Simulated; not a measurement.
# S4Cu2Sc2, PBE: a self-consistent calculation at fixed positions

Program: an electronic-structure code (development build), plane waves with its own PAW datasets. The cell is strained, with displaced atoms. It was generated, and needn't be a real material.

## Input

Lengths are in Å, energies in eV and positions fractional. Keys for the starting density, mixing and convergence are left out.

```yaml
crystal:
  lattice:
    - [5.620738, 3.191782, -0.007317]
    - [-1.902884, 3.24254, 0.030636]
    - [1.82793, 3.257047, 6.212453]
  atoms:
    - { symbol: S, position: [0.304499, 0.593169, 0.784157] }
    - { symbol: S, position: [0.799191, 0.163326, 0.777963] }
    - { symbol: S, position: [0.230357, 0.933976, 0.240967] }
    - { symbol: S, position: [0.720855, 0.327352, 0.269935] }
    - { symbol: Cu, position: [0.467371, 0.773806, 0.405036], spin: 1.0 }
    - { symbol: Cu, position: [0.959454, 0.261467, 0.429071], spin: 1.0 }
    - { symbol: Sc, position: [0.991575, 0.018981, 0.989293] }
    - { symbol: Sc, position: [0.500628, 0.499881, 0.999215] }
kpoints:
  mp_grid: { grid: [3, 5, 3], shift: [0.0, 0.5, 0.5] }
magnetization:
  spin_polarized: true
scf:
  occupations: { method: cold, width: 0.0528 }
hamiltonian:
  pseudopotentials: { kind: paw }
  xc: pbe
basis:
  ecutwfc: 420
```

## Result

- Free energy: -21139.9210 eV per cell, -2642.4901 eV per atom (its zero depends on the PAW datasets)
- Energy extrapolated to zero smearing: -21139.9210 eV per cell
- Valence electrons: 84
- k-points at the start of the run: 23
- Spin: collinear, with every site's spin moment under 0.01 μB

Electrons near each atom are the smooth valence density's integral over a sphere (radii in Å: S 1.32, Cu 1.40, Sc 1.40). The spheres may overlap, only waves up to 11 Å⁻¹ are summed, and the values aren't ionic charges.

| Atom | Electrons |
|---|---|
| S 1 | 5.45 |
| S 2 | 5.54 |
| S 3 | 5.51 |
| S 4 | 5.48 |
| Cu 5 | 18.62 |
| Cu 6 | 18.71 |
| Sc 7 | 9.61 |
| Sc 8 | 9.66 |

Long-wave Fourier components of the smooth valence density, as the integral over the cell of the density times exp(-iG·r), in electrons:

| h k l | d, Å | Re | Im |
|---|---|---|---|
| 0 0 1 | 6.200 | -10.4 | -16.9 |
| 1 0 0 | 5.736 | -0.67 | 1.35 |
| 1 0 1 | 5.726 | -1.37 | 1.47 |
| 0 1 1 | 3.614 | 0.51 | -2.31 |
| 0 1 0 | 3.581 | 1.62 | -3.76 |
| 1 0 -1 | 3.486 | -0.77 | -3.83 |
| 1 0 2 | 3.479 | 2.88 | -0.20 |
| 1 -1 0 | 3.270 | -2.74 | 30.0 |
| 2 0 1 | 3.232 | -9.59 | -22.0 |
| 1 1 1 | 3.229 | -9.78 | 25.4 |
| 0 0 2 | 3.100 | 16.9 | 28.7 |
| 1 -1 -1 | 2.910 | 15.0 | -27.1 |
| 1 1 2 | 2.879 | 29.8 | -7.75 |
| 1 -1 1 | 2.874 | 25.3 | -15.7 |

This state isn't known to be the ground state.
